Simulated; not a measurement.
# NiO2Sc2, a composed functional: a self-consistent calculation at fixed positions

Program: an electronic-structure code (development build), plane waves with its own PAW datasets. The cell is a known structure type with other elements put in, then strained and with its atoms displaced. It was generated, and needn't be a real material.

## Input

Lengths are in Å, energies in eV and positions fractional. Keys for the starting density, mixing and convergence are left out.

```yaml
crystal:
  lattice:
    - [0.024759, 2.856549, 0.002792]
    - [2.486006, -1.406833, 0.014908]
    - [-0.872275, 1.413435, -7.889849]
  atoms:
    - { symbol: Ni, position: [0.98636, 0.004983, 0.997525], spin: 2.0 }
    - { symbol: O, position: [0.376597, 0.675201, 0.868906] }
    - { symbol: O, position: [0.602723, 0.34821, 0.116552] }
    - { symbol: Sc, position: [0.78544, 0.253635, 0.640312] }
    - { symbol: Sc, position: [0.242634, 0.823774, 0.378694] }
kpoints:
  mp_grid: { grid: [4, 4, 1], shift: [0, 0, 0] }
magnetization:
  spin_polarized: true
scf:
  occupations: { method: fermi_dirac }
hamiltonian:
  pseudopotentials: { kind: paw }
  xc: { preset: r2scan0, exx: 0.095 }
basis:
  ecutwfc: 500
```

## Result

The hybrid ran on the mesh above. Its free energy and density were then corrected to a 7×7×3 mesh, by adding the change that an r2SCAN run showed between the two meshes.

- Free energy: -11261.0517 eV per cell, -2252.2103 eV per atom (its zero depends on the PAW datasets)
- Valence electrons: 52
- k-points at the start of the run: 10
- Spin: collinear
- Total spin moment of the cell: about 0.2 μB

Electrons near each atom are the smooth valence density's integral over a sphere (radii in Å: Ni 1.38, O 0.95, Sc 1.40). The spheres may overlap, only waves up to 11 Å⁻¹ are summed, and the values aren't ionic charges. The spin moments are the program's own, from other spheres that don't overlap.

| Atom | Electrons | Spin moment, μB |
|---|---|---|
| Ni 1 | 18.76 | 1.39 |
| O 2 | 5.80 | 0.05 |
| O 3 | 5.78 | 0.05 |
| Sc 4 | 9.99 | -0.37 |
| Sc 5 | 9.93 | -0.41 |

Long-wave Fourier components of the smooth valence density, as its integral over the cell times exp(-iG·r), in electrons:

| h k l | d, Å | Re | Im |
|---|---|---|---|
| 0 0 1 | 7.885 | 11.8 | 1.45 |
| 0 0 2 | 3.943 | 14.3 | 0.57 |
| 0 0 3 | 2.628 | 15.4 | -1.78 |
| 1 0 0 | 2.486 | 7.61 | 0.54 |
| 0 1 0 | 2.481 | 10.4 | -0.64 |
| 0 1 -1 | 2.450 | 5.07 | 0.87 |
| 1 -1 1 | 2.449 | 9.78 | 0.82 |
| 1 0 1 | 2.440 | 3.07 | 2.39 |
| 1 -1 0 | 2.407 | 1.24 | -0.23 |
| 1 0 -1 | 2.308 | 10.6 | 0.49 |
| 0 1 1 | 2.290 | 9.93 | -1.64 |
| 1 -1 2 | 2.276 | 8.62 | 0.23 |
| 0 1 -2 | 2.221 | 25.9 | -2.77 |
| 1 0 2 | 2.202 | 24.4 | 0.17 |

This state isn't known to be the ground state.
